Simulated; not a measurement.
# TaAl3, r2SCAN: a self-consistent calculation at fixed positions

Program: an electronic-structure code (development build), plane waves with its own PAW datasets. The cell matches entry 4312726 of the Crystallography Open Database, at 1.021 times its volume per atom.

## Input

Lengths are in Å, energies in eV and positions fractional. Keys for the starting density, mixing and convergence are left out.

```yaml
crystal:
  lattice:
    - [0.0, 3.867711, 0.0]
    - [3.867711, 0.0, 0.0]
    - [1.933855, 1.933855, -4.299571]
  atoms:
    - { symbol: Ta, position: [0.5, 0.5, 0.0] }
    - { symbol: Al, position: [0.0, 0.0, 0.0] }
    - { symbol: Al, position: [0.75, 0.25, 0.5] }
    - { symbol: Al, position: [0.25, 0.75, 0.5] }
kpoints:
  mp_grid: { grid: [5, 5, 4], shift: [0.0, 0.0, 0.5] }
magnetization:
  spin_polarized: false
scf:
  occupations: { method: fermi_dirac }
  lower_state_search: "off"
hamiltonian:
  pseudopotentials: { kind: paw }
  xc: r2scan
basis:
  ecutwfc: 500
```

## Result

- Free energy: -11566.9967 eV per cell, -2891.7492 eV per atom (its zero depends on the PAW datasets)
- Energy extrapolated to zero smearing: -11566.9826 eV per cell
- Valence electrons: 22
- k-points at the start of the run: 30
- Spin: not polarised

Electrons near each atom are the smooth valence density's integral over a sphere (radii in Å: Ta 1.40, Al 1.40). The spheres may overlap, only waves up to 11 Å⁻¹ are summed, and the values aren't ionic charges.

| Atom | Electrons |
|---|---|
| Ta 1 | 11.29 |
| Al 2 | 2.34 |
| Al 3 | 2.29 |
| Al 4 | 2.29 |

Long-wave Fourier components of the smooth valence density, as its integral over the cell times exp(-iG·r), in electrons:

| h k l | d, Å | Re | Im |
|---|---|---|---|
| 0 0 1 | 4.300 | 7.74 | 0.00 |
| 0 1 0 | 3.527 | -6.96 | 0.00 |
| 1 0 0 | 3.527 | -6.96 | 0.00 |
| 0 1 1 | 3.527 | -6.96 | 0.00 |
| 1 0 1 | 3.527 | -6.96 | 0.00 |
| 1 -1 0 | 2.735 | 5.53 | 0.00 |
| 1 1 1 | 2.735 | 5.53 | 0.00 |
| 1 1 0 | 2.308 | 4.44 | 0.00 |
| 1 1 2 | 2.308 | 4.44 | 0.00 |
| 1 -1 1 | 2.308 | 4.44 | 0.00 |
| 1 -1 -1 | 2.308 | 4.44 | 0.00 |
| 0 1 2 | 2.303 | -4.33 | 0.00 |
| 0 1 -1 | 2.303 | -4.33 | 0.00 |
| 1 0 2 | 2.303 | -4.33 | 0.00 |

This state isn't known to be the ground state.
